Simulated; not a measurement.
# LaBAl2Ru2Tl4F4, a composed functional: a self-consistent calculation at fixed positions

Program: an electronic-structure code (development build), plane waves with its own PAW datasets. The cell is a stack of two films. It was generated, and needn't be a real material.

## Input

Lengths are in Å, energies in eV and positions fractional. Keys for the starting density, mixing and convergence are left out.

```yaml
crystal:
  lattice:
    - [5.632037, 0.044736, 0.164789]
    - [-0.044816, -5.56932, 0.126729]
    - [0.283685, -0.217778, 9.483451]
  atoms:
    - { symbol: La, position: [0.17184, 0.696646, 0.090418] }
    - { symbol: B, position: [0.164309, 0.203531, 0.089713] }
    - { symbol: Al, position: [0.661867, 0.45136, 0.08136] }
    - { symbol: Al, position: [0.664098, 0.946182, 0.077242] }
    - { symbol: Ru, position: [0.925081, 0.196285, 0.256067] }
    - { symbol: Ru, position: [0.417002, 0.191311, 0.258758] }
    - { symbol: Tl, position: [0.274326, 0.614158, 0.788521] }
    - { symbol: Tl, position: [0.784254, 0.620145, 0.790181] }
    - { symbol: Tl, position: [0.286029, 0.105333, 0.482636] }
    - { symbol: Tl, position: [0.792677, 0.112796, 0.50576] }
    - { symbol: F, position: [0.279676, 0.572991, 0.512075] }
    - { symbol: F, position: [0.793178, 0.572901, 0.474727] }
    - { symbol: F, position: [0.286662, 0.055439, 0.69706] }
    - { symbol: F, position: [0.781313, 0.031202, 0.87193] }
kpoints:
  mp_grid: { grid: [3, 3, 2], shift: [0.0, 0.5, 0.0] }
magnetization:
  spin_polarized: false
scf:
  occupations: { method: fermi_dirac }
  lower_state_search: "off"
hamiltonian:
  pseudopotentials: { kind: paw }
  xc:
    exchange: { pbe: { weight: 1.0, kappa: 0.583, mu: 0.1142 } }
    correlation: pbe
basis:
  ecutwfc: 420
```

## Result

- Free energy: -67151.2495 eV per cell, -4796.5178 eV per atom (its zero depends on the PAW datasets)
- Energy extrapolated to zero smearing: -67151.1382 eV per cell
- Valence electrons: 132
- k-points at the start of the run: 10
- Spin: not polarised

Electrons near each atom are the smooth valence density's integral over a sphere (radii in Å: La 1.40, B 1.15, Al 1.40, Ru 1.40, Tl 1.40, F 0.96). The spheres may overlap, only waves up to 11 Å⁻¹ are summed, and the values aren't ionic charges.

| Atom | Electrons |
|---|---|
| La 1 | 8.26 |
| B 2 | 2.65 |
| Al 3 | 2.10 |
| Al 4 | 2.10 |
| Ru 5 | 15.25 |
| Ru 6 | 15.41 |
| Tl 7 | 11.29 |
| Tl 8 | 11.29 |
| Tl 9 | 11.69 |
| Tl 10 | 11.36 |
| F 11 | 6.56 |
| F 12 | 6.55 |
| F 13 | 6.66 |
| F 14 | 6.62 |

Long-wave Fourier components of the smooth valence density, as its integral over the cell times exp(-iG·r), in electrons:

| h k l | d, Å | Re | Im |
|---|---|---|---|
| 0 0 1 | 9.463 | -15.8 | -6.14 |
| 1 0 0 | 5.624 | 4.70 | -6.68 |
| 0 1 0 | 5.564 | 8.81 | -17.3 |
| 1 0 1 | 4.967 | 1.04 | 0.40 |
| 0 1 1 | 4.897 | -38.9 | 2.58 |
| 0 0 2 | 4.732 | -10.9 | 5.84 |
| 1 0 -1 | 4.713 | 5.14 | 4.00 |
| 0 1 -1 | 4.702 | 25.1 | 26.2 |
| 1 -1 0 | 3.992 | -3.56 | -0.61 |
| 1 1 0 | 3.920 | 0.36 | 2.91 |
| 1 0 2 | 3.732 | -11.9 | 2.67 |
| 1 1 1 | 3.721 | 3.55 | 7.15 |
| 0 1 2 | 3.690 | -0.39 | 7.94 |
| 1 -1 1 | 3.690 | -3.96 | 7.29 |

This state isn't known to be the ground state.
